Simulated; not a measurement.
# O6Sr2CuTe, r2SCAN: a self-consistent calculation at fixed positions

Program: an electronic-structure code (development build), plane waves with its own PAW datasets. The cell matches entry 1521260 of the Crystallography Open Database, at 1.035 times its volume per atom.

## Input

Lengths are in Å, energies in eV and positions fractional. Keys for the starting density, mixing and convergence are left out.

```yaml
crystal:
  lattice:
    - [0.0, 5.493225, 0.0]
    - [5.493225, 0.0, 0.0]
    - [2.746612, 2.746612, -4.281859]
  atoms:
    - { symbol: O, position: [0.206, 0.297, 0.0] }
    - { symbol: O, position: [0.297, 0.794, 0.0] }
    - { symbol: O, position: [0.794, 0.703, 0.0] }
    - { symbol: O, position: [0.703, 0.206, 0.0] }
    - { symbol: O, position: [0.28, 0.28, 0.44] }
    - { symbol: O, position: [0.72, 0.72, 0.56] }
    - { symbol: Sr, position: [0.75, 0.25, 0.5] }
    - { symbol: Sr, position: [0.25, 0.75, 0.5] }
    - { symbol: Cu, position: [0.0, 0.0, 0.0] }
    - { symbol: Te, position: [0.5, 0.5, 0.0] }
kpoints:
  mp_grid: { grid: [4, 4, 4], shift: [0.0, 0.0, 0.0] }
magnetization:
  spin_polarized: false
scf:
  occupations: { method: fermi_dirac, width: 0.0334 }
  lower_state_search: "off"
hamiltonian:
  pseudopotentials: { kind: paw }
  xc: r2scan
basis:
  ecutwfc: 500
```

## Result

- Free energy: -24152.0304 eV per cell, -2415.2030 eV per atom (its zero depends on the PAW datasets)
- Energy extrapolated to zero smearing: -24152.0227 eV per cell
- Valence electrons: 91
- k-points at the start of the run: 14
- Spin: not polarised

Electrons near each atom are the smooth valence density's integral over a sphere (radii in Å: O 0.95, Sr 1.40, Cu 1.40, Te 1.40). The spheres may overlap, only waves up to 11 Å⁻¹ are summed, and the values aren't ionic charges.

| Atom | Electrons |
|---|---|
| O 1 | 5.75 |
| O 2 | 5.75 |
| O 3 | 5.75 |
| O 4 | 5.75 |
| O 5 | 5.78 |
| O 6 | 5.78 |
| Sr 7 | 8.02 |
| Sr 8 | 8.02 |
| Cu 9 | 18.76 |
| Te 10 | 15.32 |

Long-wave Fourier components of the smooth valence density, as its integral over the cell times exp(-iG·r), in electrons:

| h k l | d, Å | Re | Im |
|---|---|---|---|
| 0 1 0 | 4.624 | 2.35 | 0.00 |
| 0 1 1 | 4.624 | 2.35 | 0.00 |
| 1 0 0 | 4.624 | 2.35 | 0.00 |
| 1 0 1 | 4.624 | 2.35 | 0.00 |
| 0 0 1 | 4.282 | 26.3 | 0.00 |
| 1 1 1 | 3.884 | 23.4 | 0.00 |
| 1 -1 0 | 3.884 | 23.4 | 0.00 |
| 1 1 0 | 2.877 | 22.1 | 0.00 |
| 1 1 2 | 2.877 | 22.1 | 0.00 |
| 1 -1 1 | 2.877 | 22.1 | 0.00 |
| 1 -1 -1 | 2.877 | 22.1 | 0.00 |
| 0 2 1 | 2.747 | 24.9 | 0.00 |
| 2 0 1 | 2.747 | 24.9 | 0.00 |
| 0 1 2 | 2.533 | 9.59 | 0.00 |

This state isn't known to be the ground state.
